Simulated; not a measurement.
# PdLi2Ru6, a composed functional: a self-consistent calculation at fixed positions

Program: an electronic-structure code (development build), plane waves with its own PAW datasets. The cell is disordered. It was generated, and needn't be a real material.

## Input

Lengths are in Å, energies in eV and positions fractional. Keys for the starting density, mixing and convergence are left out.

```yaml
crystal:
  lattice:
    - [4.596832, -0.210207, 1.000272]
    - [0.778298, 5.120109, -0.008406]
    - [-0.2511, 0.222008, 5.73985]
  atoms:
    - { symbol: Pd, position: [0.311039, 0.256576, 0.123082] }
    - { symbol: Li, position: [0.122022, 0.845598, 0.139361] }
    - { symbol: Li, position: [0.801556, 0.218968, 0.164964] }
    - { symbol: Ru, position: [0.255114, 0.560406, 0.458144] }
    - { symbol: Ru, position: [0.686648, 0.735872, 0.596575] }
    - { symbol: Ru, position: [0.621129, 0.789344, 0.166001] }
    - { symbol: Ru, position: [0.841051, 0.247183, 0.578374] }
    - { symbol: Ru, position: [0.327058, 0.129997, 0.703304] }
    - { symbol: Ru, position: [0.005682, 0.530053, 0.87793] }
kpoints:
  mp_grid: { grid: [4, 4, 3], shift: [0.5, 0.5, 0.0] }
magnetization:
  spin_polarized: false
scf:
  occupations: { method: cold, width: 0.0174 }
  lower_state_search: "off"
hamiltonian:
  pseudopotentials: { kind: paw }
  xc:
    exchange: { pbe: { weight: 1.0, kappa: 0.719, mu: 0.1102 } }
    correlation: pbe
basis:
  ecutwfc: 420
```

## Result

- Free energy: -42068.5957 eV per cell, -4674.2884 eV per atom (its zero depends on the PAW datasets)
- Energy extrapolated to zero smearing: -42068.5957 eV per cell
- Valence electrons: 120
- k-points at the start of the run: 24
- Spin: not polarised

Electrons near each atom are the smooth valence density's integral over a sphere (radii in Å: Pd 1.40, Li 1.40, Ru 1.40). The spheres may overlap, only waves up to 11 Å⁻¹ are summed, and the values aren't ionic charges.

| Atom | Electrons |
|---|---|
| Pd 1 | 17.52 |
| Li 2 | 3.59 |
| Li 3 | 3.49 |
| Ru 4 | 15.27 |
| Ru 5 | 15.19 |
| Ru 6 | 15.09 |
| Ru 7 | 15.16 |
| Ru 8 | 15.19 |
| Ru 9 | 15.34 |

Long-wave Fourier components of the smooth valence density, as its integral over the cell times exp(-iG·r), in electrons:

| h k l | d, Å | Re | Im |
|---|---|---|---|
| 0 0 1 | 5.668 | -9.53 | 6.35 |
| 0 1 0 | 5.151 | -12.8 | -5.17 |
| 1 0 0 | 4.620 | -3.96 | -6.32 |
| 1 0 1 | 3.912 | -3.09 | 4.00 |
| 0 1 1 | 3.837 | 8.93 | -4.85 |
| 0 1 -1 | 3.788 | -3.71 | -2.05 |
| 1 1 0 | 3.621 | -34.8 | -1.74 |
| 1 0 -1 | 3.322 | 6.20 | -18.9 |
| 1 -1 0 | 3.282 | 5.65 | 11.1 |
| 1 1 1 | 3.264 | -11.1 | -3.26 |
| 1 -1 1 | 2.985 | 15.7 | -24.8 |
| 1 1 -1 | 2.876 | -23.6 | 8.36 |
| 0 0 2 | 2.834 | 3.28 | -29.7 |
| 1 -1 -1 | 2.715 | -6.79 | -1.92 |

This state isn't known to be the ground state.
